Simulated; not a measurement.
# Hf4Se8, a composed functional: a self-consistent calculation at fixed positions

Program: an electronic-structure code (development build), plane waves with its own PAW datasets. The cell is a known structure type with other elements put in, at an estimated volume. It was generated, and needn't be a real material.

## Input

Lengths are in Å, energies in eV and positions fractional. Keys for the starting density, mixing and convergence are left out.

```yaml
crystal:
  lattice:
    - [7.162032, 0.0, 0.0]
    - [0.0, 4.211279, 0.0]
    - [0.0, 0.0, 8.49056]
  atoms:
    - { symbol: Hf, position: [0.24745, 0.25, 0.11982] }
    - { symbol: Hf, position: [0.25255, 0.75, 0.61982] }
    - { symbol: Hf, position: [0.74745, 0.25, 0.38018] }
    - { symbol: Hf, position: [0.75255, 0.75, 0.88018] }
    - { symbol: Se, position: [0.8597, 0.25, 0.0698] }
    - { symbol: Se, position: [0.6403, 0.75, 0.5698] }
    - { symbol: Se, position: [0.3597, 0.25, 0.4302] }
    - { symbol: Se, position: [0.1403, 0.75, 0.9302] }
    - { symbol: Se, position: [0.9703, 0.25, 0.6662] }
    - { symbol: Se, position: [0.5297, 0.75, 0.1662] }
    - { symbol: Se, position: [0.4703, 0.25, 0.8338] }
    - { symbol: Se, position: [0.0297, 0.75, 0.3338] }
kpoints:
  mp_grid: { grid: [3, 4, 2], shift: [0.5, 0.5, 0.5] }
magnetization:
  spin_polarized: false
scf:
  occupations: { method: fermi_dirac }
  lower_state_search: "off"
hamiltonian:
  pseudopotentials: { kind: paw }
  xc: { exchange: r2scan, correlation: pbe }
basis:
  ecutwfc: 500
```

## Result

- Free energy: -106760.4984 eV per cell, -8896.7082 eV per atom (its zero depends on the PAW datasets)
- Energy extrapolated to zero smearing: -106760.4982 eV per cell
- Valence electrons: 232
- k-points at the start of the run: 4
- Spin: not polarised

Electrons near each atom are the smooth valence density's integral over a sphere (radii in Å: Hf 1.40, Se 1.40). The spheres may overlap, only waves up to 11 Å⁻¹ are summed, and the values aren't ionic charges.

| Atom | Electrons |
|---|---|
| Hf 1 | 23.65 |
| Hf 2 | 23.65 |
| Hf 3 | 23.65 |
| Hf 4 | 23.65 |
| Se 5 | 15.29 |
| Se 6 | 15.29 |
| Se 7 | 15.29 |
| Se 8 | 15.29 |
| Se 9 | 15.10 |
| Se 10 | 15.10 |
| Se 11 | 15.10 |
| Se 12 | 15.10 |

Long-wave Fourier components of the smooth valence density, as the integral over the cell of the density times exp(-iG·r), in electrons:

| h k l | d, Å | Re | Im |
|---|---|---|---|
| 1 0 1 | 5.474 | 5.64 | 0.00 |
| 1 0 -1 | 5.474 | 5.64 | 0.00 |
| 0 0 2 | 4.245 | 13.1 | 0.00 |
| 0 1 1 | 3.773 | -31.8 | 0.00 |
| 0 1 -1 | 3.773 | 31.8 | 0.00 |
| 1 0 2 | 3.652 | -40.1 | 0.00 |
| 1 0 -2 | 3.652 | 40.1 | 0.00 |
| 2 0 0 | 3.581 | -40.6 | 0.00 |
| 1 1 1 | 3.338 | -25.5 | 0.00 |
| 1 1 -1 | 3.338 | -25.5 | 0.00 |
| 1 -1 1 | 3.338 | 25.5 | 0.00 |
| 1 -1 -1 | 3.338 | 25.5 | 0.00 |
| 2 0 1 | 3.300 | 3.22 | 0.00 |
| 2 0 -1 | 3.300 | -3.22 | 0.00 |

This state isn't known to be the ground state.
